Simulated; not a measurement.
# PCu3K3, a composed functional: a self-consistent calculation at fixed positions

Program: an electronic-structure code (development build), plane waves with its own PAW datasets. The cell is a crystal's, with a point defect. It was generated, and needn't be a real material.

## Input

Lengths are in Å, energies in eV and positions fractional. Keys for the starting density, mixing and convergence are left out.

```yaml
crystal:
  lattice:
    - [2.867077, 5.092822, -0.125008]
    - [-2.70583, 4.999727, -0.151911]
    - [-0.022503, -3.549871, 6.857945]
  atoms:
    - { symbol: P, position: [0.726355, 0.724739, 0.21181] }
    - { symbol: Cu, position: [0.519286, 0.526454, 0.02646] }
    - { symbol: Cu, position: [0.005051, 0.499226, 0.988058] }
    - { symbol: Cu, position: [0.510272, 0.025925, 0.023436] }
    - { symbol: K, position: [0.522442, 0.457786, 0.480442] }
    - { symbol: K, position: [0.11376, 0.095876, 0.302582] }
    - { symbol: K, position: [0.88947, 0.903923, 0.708813] }
kpoints:
  mp_grid: { grid: [4, 4, 3], shift: [0.5, 0.5, 0.5] }
magnetization:
  spin_polarized: false
scf:
  occupations: { method: gaussian, width: 0.1081 }
  lower_state_search: "off"
hamiltonian:
  pseudopotentials: { kind: paw }
  xc: { exchange: slater, correlation: pbe }
basis:
  ecutwfc: 420
```

## Result

- Free energy: -24706.2895 eV per cell, -3529.4699 eV per atom (its zero depends on the PAW datasets)
- Energy extrapolated to zero smearing: -24706.2810 eV per cell
- Valence electrons: 89
- k-points at the start of the run: 24
- Spin: not polarised

Electrons near each atom are the smooth valence density's integral over a sphere (radii in Å: P 1.39, Cu 1.40, K 1.40). The spheres may overlap, only waves up to 11 Å⁻¹ are summed, and the values aren't ionic charges.

| Atom | Electrons |
|---|---|
| P 1 | 5.33 |
| Cu 2 | 18.80 |
| Cu 3 | 18.24 |
| Cu 4 | 18.35 |
| K 5 | 7.82 |
| K 6 | 7.84 |
| K 7 | 7.81 |

Long-wave Fourier components of the smooth valence density, as its integral over the cell times exp(-iG·r), in electrons:

| h k l | d, Å | Re | Im |
|---|---|---|---|
| 0 0 1 | 6.758 | 42.3 | -9.11 |
| 1 1 -1 | 4.954 | -12.0 | -2.10 |
| 1 0 0 | 4.785 | -13.6 | 6.79 |
| 0 1 0 | 4.642 | -12.7 | 1.45 |
| 1 0 -1 | 4.475 | -8.37 | -5.29 |
| 1 1 0 | 4.416 | -10.1 | -0.67 |
| 0 1 -1 | 4.405 | -9.38 | 2.16 |
| 1 1 -2 | 3.676 | -15.9 | 0.80 |
| 1 0 1 | 3.509 | -16.1 | 9.56 |
| 0 1 1 | 3.428 | -16.6 | 2.38 |
| 0 0 2 | 3.379 | 38.1 | -6.20 |
| 1 0 -2 | 3.163 | -30.2 | -9.67 |
| 0 1 -2 | 3.155 | -30.8 | -1.03 |
| 1 1 1 | 3.077 | -31.3 | -1.12 |

This state isn't known to be the ground state.
